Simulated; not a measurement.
# Cd2Cl2O2H2, a composed functional: a self-consistent calculation at fixed positions

Program: an electronic-structure code (development build), plane waves with its own PAW datasets. The cell is strained, with displaced atoms. It was generated, and needn't be a real material.

## Input

Lengths are in Å, energies in eV and positions fractional. Keys for the starting density, mixing and convergence are left out.

```yaml
crystal:
  lattice:
    - [1.77877, 3.041647, 0.040522]
    - [-1.754449, 3.027605, 0.045202]
    - [-0.013132, 0.138877, 10.018314]
  atoms:
    - { symbol: Cd, position: [0.349792, 0.328734, 0.992796] }
    - { symbol: Cd, position: [0.678924, 0.664397, 0.499552] }
    - { symbol: Cl, position: [0.305704, 0.367094, 0.332205] }
    - { symbol: Cl, position: [0.667559, 0.682062, 0.841496] }
    - { symbol: O, position: [0.023148, 0.993248, 0.102649] }
    - { symbol: O, position: [0.997982, 0.965973, 0.597363] }
    - { symbol: H, position: [0.023884, 0.00435, 0.005173] }
    - { symbol: H, position: [0.987651, 0.99138, 0.49752] }
kpoints:
  mp_grid: { grid: [6, 6, 2], shift: [0.5, 0.5, 0.5] }
magnetization:
  spin_polarized: false
scf:
  occupations: { method: fermi_dirac }
  lower_state_search: "off"
hamiltonian:
  pseudopotentials: { kind: paw }
  xc:
    exchange: { pbe: { weight: 1.0, kappa: 0.839, mu: 0.2456 } }
    correlation: pbe
basis:
  ecutwfc: 420
```

## Result

- Free energy: -19893.1584 eV per cell, -2486.6448 eV per atom (its zero depends on the PAW datasets)
- Energy extrapolated to zero smearing: -19893.1584 eV per cell
- Valence electrons: 68
- k-points at the start of the run: 36
- Spin: not polarised

Electrons near each atom are the smooth valence density's integral over a sphere (radii in Å: Cd 1.40, Cl 1.28, O 0.95, H 0.66). The spheres may overlap, only waves up to 11 Å⁻¹ are summed, and the values aren't ionic charges.

| Atom | Electrons |
|---|---|
| Cd 1 | 18.87 |
| Cd 2 | 18.86 |
| Cl 3 | 6.25 |
| Cl 4 | 6.30 |
| O 5 | 5.78 |
| O 6 | 5.79 |
| H 7 | 1.12 |
| H 8 | 1.05 |

Long-wave Fourier components of the smooth valence density, as its integral over the cell times exp(-iG·r), in electrons:

| h k l | d, Å | Re | Im |
|---|---|---|---|
| 0 0 1 | 10.015 | 0.19 | 0.38 |
| 0 0 2 | 5.008 | 33.6 | 0.89 |
| 0 0 3 | 3.338 | -0.51 | 2.57 |
| 1 0 0 | 3.064 | -6.79 | 0.36 |
| 0 1 0 | 3.043 | -7.26 | 1.49 |
| 1 1 0 | 3.034 | -7.16 | 1.69 |
| 1 0 1 | 2.939 | -7.65 | -21.0 |
| 1 1 1 | 2.926 | 4.74 | 17.9 |
| 0 1 1 | 2.925 | -3.71 | -20.4 |
| 1 0 -1 | 2.920 | 2.58 | -19.2 |
| 0 1 -1 | 2.898 | 5.39 | -20.9 |
| 1 1 -1 | 2.881 | -2.09 | 19.1 |
| 1 1 2 | 2.627 | -7.84 | -10.2 |
| 1 0 2 | 2.627 | -7.53 | -9.23 |

This state isn't known to be the ground state.
